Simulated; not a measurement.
# Si4Bi4Ni4, PBEsol: a self-consistent calculation at fixed positions

Program: an electronic-structure code (development build), plane waves with its own PAW datasets. The cell is a known structure type with other elements put in, at an estimated volume. It was generated, and needn't be a real material.

## Input

Lengths are in Å, energies in eV and positions fractional. Keys for the starting density, mixing and convergence are left out.

```yaml
crystal:
  lattice:
    - [7.016333, 0.0, 0.0]
    - [0.0, 4.152008, 0.0]
    - [0.0, 0.0, 7.96199]
  atoms:
    - { symbol: Si, position: [0.7296, 0.25, 0.3745] }
    - { symbol: Si, position: [0.7704, 0.75, 0.8745] }
    - { symbol: Si, position: [0.2296, 0.25, 0.1255] }
    - { symbol: Si, position: [0.2704, 0.75, 0.6255] }
    - { symbol: Bi, position: [0.976, 0.25, 0.6723] }
    - { symbol: Bi, position: [0.524, 0.75, 0.1723] }
    - { symbol: Bi, position: [0.476, 0.25, 0.8277] }
    - { symbol: Bi, position: [0.024, 0.75, 0.3277] }
    - { symbol: Ni, position: [0.35432, 0.25, 0.43691] }
    - { symbol: Ni, position: [0.14568, 0.75, 0.93691] }
    - { symbol: Ni, position: [0.85432, 0.25, 0.06309] }
    - { symbol: Ni, position: [0.64568, 0.75, 0.56309] }
kpoints:
  mp_grid: { grid: [3, 4, 3], shift: [0.0, 0.0, 0.5] }
magnetization:
  spin_polarized: false
scf:
  occupations: { method: fermi_dirac }
  lower_state_search: "off"
hamiltonian:
  pseudopotentials: { kind: paw }
  xc: pbesol
basis:
  ecutwfc: 420
```

## Result

- Free energy: -74670.6897 eV per cell, -6222.5575 eV per atom (its zero depends on the PAW datasets)
- Energy extrapolated to zero smearing: -74670.5481 eV per cell
- Valence electrons: 148
- k-points at the start of the run: 12
- Spin: not polarised

Electrons near each atom are the smooth valence density's integral over a sphere (radii in Å: Si 1.40, Bi 1.40, Ni 1.38). The spheres may overlap, only waves up to 11 Å⁻¹ are summed, and the values aren't ionic charges.

| Atom | Electrons |
|---|---|
| Si 1 | 3.20 |
| Si 2 | 3.20 |
| Si 3 | 3.20 |
| Si 4 | 3.20 |
| Bi 5 | 12.80 |
| Bi 6 | 12.80 |
| Bi 7 | 12.80 |
| Bi 8 | 12.80 |
| Ni 9 | 17.38 |
| Ni 10 | 17.38 |
| Ni 11 | 17.38 |
| Ni 12 | 17.38 |

Long-wave Fourier components of the smooth valence density, as its integral over the cell times exp(-iG·r), in electrons:

| h k l | d, Å | Re | Im |
|---|---|---|---|
| 1 0 1 | 5.264 | 15.7 | 0.00 |
| 1 0 -1 | 5.264 | 15.7 | 0.00 |
| 0 0 2 | 3.981 | 20.1 | 0.00 |
| 0 1 1 | 3.682 | 5.90 | 0.00 |
| 0 1 -1 | 3.682 | -5.90 | 0.00 |
| 2 0 0 | 3.508 | 14.0 | 0.00 |
| 1 0 2 | 3.462 | 31.4 | 0.00 |
| 1 0 -2 | 3.462 | -31.4 | 0.00 |
| 1 1 1 | 3.260 | 35.3 | 0.00 |
| 1 1 -1 | 3.260 | 35.3 | 0.00 |
| 1 -1 1 | 3.260 | -35.3 | 0.00 |
| 1 -1 -1 | 3.260 | -35.3 | 0.00 |
| 2 0 1 | 3.210 | 11.3 | 0.00 |
| 2 0 -1 | 3.210 | -11.3 | 0.00 |

This state isn't known to be the ground state.
